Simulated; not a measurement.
# Mn2Lu2Ag2, PBE with spin-orbit coupling: a self-consistent calculation at fixed positions

Program: an electronic-structure code (development build), plane waves with its own PAW datasets. The cell is a known structure type with other elements put in, at an estimated volume. It was generated, and needn't be a real material.

## Input

Lengths are in Å, energies in eV and positions fractional. Keys for the starting density, mixing and convergence are left out.

```yaml
crystal:
  lattice:
    - [4.393, 0.0, 0.0]
    - [-2.1965, 3.804452, 0.0]
    - [0.0, 0.0, 6.854407]
  atoms:
    - { symbol: Mn, position: [0.3333, 0.6667, 0.279], spin: 4.5, spin_axis: [-0.40763, 0.50429, -0.76127] }
    - { symbol: Mn, position: [0.6666, 0.3333, 0.779], spin: 4.5, spin_axis: [-0.40763, 0.50429, -0.76127] }
    - { symbol: Lu, position: [0.0, 0.0, 0.0] }
    - { symbol: Lu, position: [0.0, 0.0, 0.5] }
    - { symbol: Ag, position: [0.3333, 0.6667, 0.685] }
    - { symbol: Ag, position: [0.6666, 0.3333, 0.185] }
kpoints:
  mp_grid: { grid: [5, 5, 3], shift: [0.0, 0.0, 0.0] }
magnetization:
  noncollinear: true
  spin_orbit: true
scf:
  occupations: { method: fermi_dirac, width: 0.0191 }
hamiltonian:
  pseudopotentials: { kind: paw_fr }
  xc: pbe
basis:
  ecutwfc: 420
```

## Result

- Free energy: -52481.8331 eV per cell, -8746.9722 eV per atom (its zero depends on the PAW datasets)
- Energy extrapolated to zero smearing: -52481.8317 eV per cell
- Valence electrons: 118
- k-points at the start of the run: 75
- Spin: spinor wavefunctions
- Total spin moment of the cell: about (-4.0, 5.1, -0.2) μB

Electrons near each atom are the smooth valence density's integral over a sphere (radii in Å: Mn 1.40, Lu 1.40, Ag 1.40). The spheres may overlap, only waves up to 11 Å⁻¹ are summed, and the values aren't ionic charges. The spin moments are the program's own, under a smooth weight round each atom that overlaps its neighbours', so an atom can show some of a neighbour's spin and they needn't add up to the total.

| Atom | Electrons | Spin moment (x, y, z), μB |
|---|---|---|
| Mn 1 | 14.34 | -2.00, 2.52, -0.09 |
| Mn 2 | 14.34 | -2.00, 2.52, -0.09 |
| Lu 3 | 22.96 | 0.06, -0.08, 0.00 |
| Lu 4 | 22.96 | 0.06, -0.08, 0.00 |
| Ag 5 | 18.36 | -0.03, 0.04, 0.00 |
| Ag 6 | 18.36 | -0.03, 0.04, 0.00 |

Long-wave Fourier components of the smooth valence density, as its integral over the cell times exp(-iG·r), in electrons:

| h k l | d, Å | Re | Im |
|---|---|---|---|
| 0 1 0 | 3.804 | 12.4 | 0.00 |
| 1 0 0 | 3.804 | 12.4 | -0.01 |
| 1 -1 0 | 3.804 | 12.4 | -0.01 |
| 0 0 2 | 3.427 | -2.87 | -12.1 |
| 0 1 1 | 3.326 | -2.75 | -12.7 |
| 0 1 -1 | 3.326 | 2.75 | -12.7 |
| 1 0 1 | 3.326 | 2.75 | 12.7 |
| 1 0 -1 | 3.326 | -2.75 | 12.7 |
| 1 -1 1 | 3.326 | -2.75 | -12.7 |
| 1 -1 -1 | 3.326 | 2.75 | -12.7 |
| 0 1 2 | 2.546 | 46.9 | 4.66 |
| 0 1 -2 | 2.546 | 46.9 | -4.66 |
| 1 0 2 | 2.546 | 46.9 | 4.67 |
| 1 0 -2 | 2.546 | 46.9 | -4.66 |

This state isn't known to be the ground state.
